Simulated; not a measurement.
# ErO4BiCl, r2SCAN: a self-consistent calculation at fixed positions

Program: an electronic-structure code (development build), plane waves with its own PAW datasets. The cell is a crystal's, with a point defect. It was generated, and needn't be a real material.

## Input

Lengths are in Å, energies in eV and positions fractional. Keys for the starting density, mixing and convergence are left out.

```yaml
crystal:
  lattice:
    - [3.532877, -0.020179, 0.022929]
    - [-0.020179, 3.892181, -0.013125]
    - [0.052987, -0.030331, 8.926625]
  atoms:
    - { symbol: Er, position: [0.971326, 0.013999, 0.001109] }
    - { symbol: O, position: [0.484489, 0.015351, 0.842455] }
    - { symbol: O, position: [0.008871, 0.499023, 0.848001] }
    - { symbol: O, position: [0.484025, 0.958604, 0.146989] }
    - { symbol: O, position: [0.004997, 0.513183, 0.150819] }
    - { symbol: Bi, position: [0.512448, 0.491642, 0.274646] }
    - { symbol: Cl, position: [0.977963, 0.023653, 0.508017] }
kpoints:
  mp_grid: { grid: [5, 5, 2], shift: [0.0, 0.5, 0.0] }
magnetization:
  spin_polarized: false
scf:
  occupations: { method: gaussian, width: 0.0321 }
  lower_state_search: standard
hamiltonian:
  pseudopotentials: { kind: paw }
  xc: r2scan
total_charge: -2
basis:
  ecutwfc: 500
```

## Result

- Free energy: -27849.7174 eV per cell, -3978.5311 eV per atom (its zero depends on the PAW datasets)
- Energy extrapolated to zero smearing: -27849.7146 eV per cell
- Valence electrons: 70
- k-points at the start of the run: 26
- Spin: not polarised

Electrons near each atom are the smooth valence density's integral over a sphere (radii in Å: Er 1.40, O 0.95, Bi 1.40, Cl 1.28). The spheres may overlap, only waves up to 11 Å⁻¹ are summed, and the values aren't ionic charges.

| Atom | Electrons |
|---|---|
| Er 1 | 20.37 |
| O 2 | 5.53 |
| O 3 | 5.49 |
| O 4 | 5.85 |
| O 5 | 5.88 |
| Bi 6 | 13.08 |
| Cl 7 | 6.27 |

Long-wave Fourier components of the smooth valence density, as its integral over the cell times exp(-iG·r), in electrons:

| h k l | d, Å | Re | Im |
|---|---|---|---|
| 0 0 1 | 8.926 | 25.7 | -12.8 |
| 0 0 2 | 4.463 | 5.50 | 2.41 |
| 0 1 0 | 3.892 | 11.4 | -1.48 |
| 0 1 -1 | 3.576 | 11.7 | -9.28 |
| 0 1 1 | 3.559 | 14.3 | 9.36 |
| 1 0 0 | 3.533 | 11.0 | 2.76 |
| 1 0 1 | 3.299 | 13.4 | 9.65 |
| 1 0 -1 | 3.271 | 11.9 | -6.94 |
| 0 0 3 | 2.975 | -2.65 | 6.01 |
| 0 1 -2 | 2.943 | 23.1 | 1.44 |
| 0 1 2 | 2.924 | 26.8 | -4.70 |
| 1 0 2 | 2.787 | 23.7 | 0.11 |
| 1 0 -2 | 2.753 | 23.5 | 5.41 |
| 1 -1 0 | 2.630 | 5.90 | 3.35 |

This state isn't known to be the ground state.
